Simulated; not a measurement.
# CuSCr3, PBE: a self-consistent calculation at fixed positions

Program: an electronic-structure code (development build), plane waves with its own PAW datasets. The system is an isolated atom, molecule or cluster in a periodic box.

## Input

Lengths are in Å, energies in eV and positions fractional. Keys for the starting density, mixing and convergence are left out.

```yaml
crystal:
  lattice:
    - [11.927852, 0.0, 0.0]
    - [0.0, 12.574339, 0.0]
    - [0.0, 0.0, 12.017979]
  atoms:
    - { symbol: Cu, position: [0.397888255, 0.653078011, 0.505205329], spin: 1 }
    - { symbol: S, position: [0.456728464, 0.473743404, 0.514027552] }
    - { symbol: Cr, position: [0.365725074, 0.346921989, 0.637017631], spin: 3 }
    - { symbol: Cr, position: [0.457550134, 0.365579698, 0.362982369], spin: 3 }
    - { symbol: Cr, position: [0.634274926, 0.428302837, 0.577230113], spin: 3 }
kpoints:
  mp_grid: { grid: [1, 1, 1], shift: [0.0, 0.0, 0.0] }
magnetization:
  spin_polarized: true
scf:
  occupations: { method: gaussian, width: 0.0331 }
hamiltonian:
  pseudopotentials: { kind: paw }
  xc: pbe
total_charge: 1
basis:
  ecutwfc: 420
```

## Result

- Free energy: -17646.2822 eV per cell, -3529.2564 eV per atom (its zero depends on the PAW datasets)
- Energy extrapolated to zero smearing: -17646.2811 eV per cell
- Valence electrons: 66
- k-points at the start of the run: 1
- Spin: collinear
- Total spin moment of the cell: about 6.0 μB

Electrons near each atom are the smooth valence density's integral over a sphere (radii in Å: Cu 1.40, S 1.32, Cr 1.40). The spheres may overlap, only waves up to 11 Å⁻¹ are summed, and the values aren't ionic charges. The spin moments are the program's own, from other spheres that don't overlap.

| Atom | Electrons | Spin moment, μB |
|---|---|---|
| Cu 1 | 18.02 | 0.10 |
| S 2 | 5.46 | -0.01 |
| Cr 3 | 12.80 | 3.96 |
| Cr 4 | 12.90 | 3.73 |
| Cr 5 | 12.83 | -3.72 |

Long-wave Fourier components of the smooth valence density, as its integral over the cell times exp(-iG·r), in electrons:

| h k l | d, Å | Re | Im |
|---|---|---|---|
| 0 1 0 | 12.574 | -44.9 | -12.4 |
| 0 0 1 | 12.018 | -53.5 | 7.30 |
| 1 0 0 | 11.928 | -51.1 | -16.1 |
| 0 1 1 | 8.688 | 39.7 | -0.98 |
| 0 1 -1 | 8.688 | 33.8 | 9.68 |
| 1 1 0 | 8.654 | 37.2 | 16.1 |
| 1 -1 0 | 8.654 | 32.4 | -2.27 |
| 1 0 1 | 8.466 | 42.2 | 10.2 |
| 1 0 -1 | 8.466 | 40.6 | 14.5 |
| 1 1 1 | 7.023 | -32.6 | -7.98 |
| 1 1 -1 | 7.023 | -35.2 | -7.95 |
| 1 -1 1 | 7.023 | -22.1 | 1.47 |
| 1 -1 -1 | 7.023 | -24.0 | -5.77 |
| 0 2 0 | 6.287 | 0.84 | 18.7 |

A later search on this cell and these settings reached a state 2.7 meV per atom lower, so the state above isn't the ground state.
